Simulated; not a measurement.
# H4Cl4O6Mo2, PBE: a self-consistent calculation at fixed positions

Program: an electronic-structure code (development build), plane waves with its own PAW datasets. The cell is strained, with displaced atoms. It was generated, and needn't be a real material.

## Input

Lengths are in Å, energies in eV and positions fractional. Keys for the starting density, mixing and convergence are left out.

```yaml
crystal:
  lattice:
    - [9.410582, 0.121617, 0.017292]
    - [0.051256, 3.927614, -0.0028]
    - [0.012951, -0.004976, 7.026091]
  atoms:
    - { symbol: H, position: [0.12248, 0.204224, 0.039536] }
    - { symbol: H, position: [0.374278, 0.798592, 0.535645] }
    - { symbol: H, position: [0.889257, 0.216124, 0.049736] }
    - { symbol: H, position: [0.610638, 0.776424, 0.549155] }
    - { symbol: Cl, position: [0.247604, 0.22587, 0.176722] }
    - { symbol: Cl, position: [0.256714, 0.767299, 0.697682] }
    - { symbol: Cl, position: [0.752908, 0.241314, 0.205047] }
    - { symbol: Cl, position: [0.749778, 0.76947, 0.69799] }
    - { symbol: O, position: [0.001741, 0.740246, 0.225991] }
    - { symbol: O, position: [0.503671, 0.286252, 0.720212] }
    - { symbol: O, position: [0.996224, 0.284184, 0.497478] }
    - { symbol: O, position: [0.494571, 0.722434, 0.992898] }
    - { symbol: O, position: [0.002992, 0.249031, 0.906133] }
    - { symbol: O, position: [0.497061, 0.742404, 0.428163] }
    - { symbol: Mo, position: [0.992567, 0.341856, 0.249598] }
    - { symbol: Mo, position: [0.511269, 0.688696, 0.754943] }
kpoints:
  mp_grid: { grid: [2, 5, 3], shift: [0.5, 0.5, 0.0] }
magnetization:
  spin_polarized: false
scf:
  occupations: { method: fermi_dirac }
  lower_state_search: "off"
hamiltonian:
  pseudopotentials: { kind: paw }
  xc: pbe
basis:
  ecutwfc: 420
```

## Result

- Free energy: -17693.4045 eV per cell, -1105.8378 eV per atom (its zero depends on the PAW datasets)
- Energy extrapolated to zero smearing: -17693.4015 eV per cell
- Valence electrons: 96
- k-points at the start of the run: 15
- Spin: not polarised

Electrons near each atom are the smooth valence density's integral over a sphere (radii in Å: H 0.66, Cl 1.28, O 0.95, Mo 1.40). The spheres may overlap, only waves up to 11 Å⁻¹ are summed, and the values aren't ionic charges.

| Atom | Electrons |
|---|---|
| H 1 | 0.65 |
| H 2 | 0.63 |
| H 3 | 0.64 |
| H 4 | 0.68 |
| Cl 5 | 6.25 |
| Cl 6 | 6.25 |
| Cl 7 | 6.24 |
| Cl 8 | 6.25 |
| O 9 | 5.95 |
| O 10 | 5.91 |
| O 11 | 5.58 |
| O 12 | 5.69 |
| O 13 | 5.41 |
| O 14 | 5.51 |
| Mo 15 | 14.30 |
| Mo 16 | 14.49 |

Long-wave Fourier components of the smooth valence density, as its integral over the cell times exp(-iG·r), in electrons:

| h k l | d, Å | Re | Im |
|---|---|---|---|
| 1 0 0 | 9.408 | -0.03 | 1.14 |
| 0 0 1 | 7.026 | 0.27 | 1.06 |
| 1 0 1 | 5.639 | 2.60 | -30.3 |
| 1 0 -1 | 5.620 | 2.73 | 27.7 |
| 2 0 0 | 4.704 | 32.1 | 0.23 |
| 0 1 0 | 3.927 | -9.69 | 1.00 |
| 2 0 1 | 3.916 | 1.69 | 0.09 |
| 2 0 -1 | 3.902 | -2.87 | -0.86 |
| 1 1 0 | 3.658 | -0.35 | -28.8 |
| 1 -1 0 | 3.591 | -0.86 | 26.6 |
| 0 0 2 | 3.513 | -22.3 | -5.72 |
| 0 1 -1 | 3.430 | 17.6 | -5.79 |
| 0 1 1 | 3.425 | -16.6 | -4.04 |
| 1 0 2 | 3.295 | -2.01 | -2.05 |

This state isn't known to be the ground state.
